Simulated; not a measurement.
# SnRb2I6, r2SCAN: a self-consistent calculation at fixed positions

Program: an electronic-structure code (development build), plane waves with its own PAW datasets. The cell matches entry 1010052 of the Crystallography Open Database, at 1.009 times its volume per atom.

## Input

Lengths are in Å, energies in eV and positions fractional. Keys for the starting density, mixing and convergence are left out.

```yaml
crystal:
  lattice:
    - [0.0, 5.816649, 5.816649]
    - [5.816649, 0.0, 5.816649]
    - [5.816649, 5.816649, 0.0]
  atoms:
    - { symbol: Sn, position: [0.0, 0.0, 0.0] }
    - { symbol: Rb, position: [0.25, 0.25, 0.25] }
    - { symbol: Rb, position: [0.75, 0.75, 0.75] }
    - { symbol: I, position: [0.755, 0.245, 0.245] }
    - { symbol: I, position: [0.245, 0.755, 0.245] }
    - { symbol: I, position: [0.245, 0.755, 0.755] }
    - { symbol: I, position: [0.755, 0.245, 0.755] }
    - { symbol: I, position: [0.245, 0.245, 0.755] }
    - { symbol: I, position: [0.755, 0.755, 0.245] }
kpoints:
  mp_grid: { grid: [3, 3, 3], shift: [0.0, 0.0, 0.0] }
magnetization:
  spin_polarized: false
scf:
  occupations: { method: fermi_dirac }
  lower_state_search: "off"
hamiltonian:
  pseudopotentials: { kind: paw }
  xc: r2scan
basis:
  ecutwfc: 500
```

## Result

- Free energy: -57771.8461 eV per cell, -6419.0940 eV per atom (its zero depends on the PAW datasets)
- Energy extrapolated to zero smearing: -57771.8375 eV per cell
- Valence electrons: 134
- k-points at the start of the run: 4
- Spin: not polarised

Electrons near each atom are the smooth valence density's integral over a sphere (radii in Å: Sn 1.40, Rb 1.40, I 1.40). The spheres may overlap, only waves up to 11 Å⁻¹ are summed, and the values aren't ionic charges.

| Atom | Electrons |
|---|---|
| Sn 1 | 12.10 |
| Rb 2 | 7.44 |
| Rb 3 | 7.44 |
| I 4 | 15.11 |
| I 5 | 15.11 |
| I 6 | 15.11 |
| I 7 | 15.11 |
| I 8 | 15.11 |
| I 9 | 15.11 |

Long-wave Fourier components of the smooth valence density, as its integral over the cell times exp(-iG·r), in electrons:

| h k l | d, Å | Re | Im |
|---|---|---|---|
| 0 1 0 | 6.716 | 15.0 | 0.00 |
| 1 0 0 | 6.716 | 15.0 | 0.00 |
| 1 1 1 | 6.716 | 15.0 | 0.00 |
| 0 0 1 | 6.716 | 15.0 | 0.00 |
| 0 1 1 | 5.817 | 26.9 | 0.00 |
| 1 0 1 | 5.817 | 26.9 | 0.00 |
| 1 1 0 | 5.817 | 26.9 | 0.00 |
| 1 1 2 | 4.113 | -4.04 | 0.00 |
| 1 2 1 | 4.113 | -4.04 | 0.00 |
| 1 -1 0 | 4.113 | -4.04 | 0.00 |
| 2 1 1 | 4.113 | -4.04 | 0.00 |
| 0 1 -1 | 4.113 | -4.04 | 0.00 |
| 1 0 -1 | 4.113 | -4.04 | 0.00 |
| 2 2 1 | 3.508 | 8.36 | 0.00 |

This state isn't known to be the ground state.
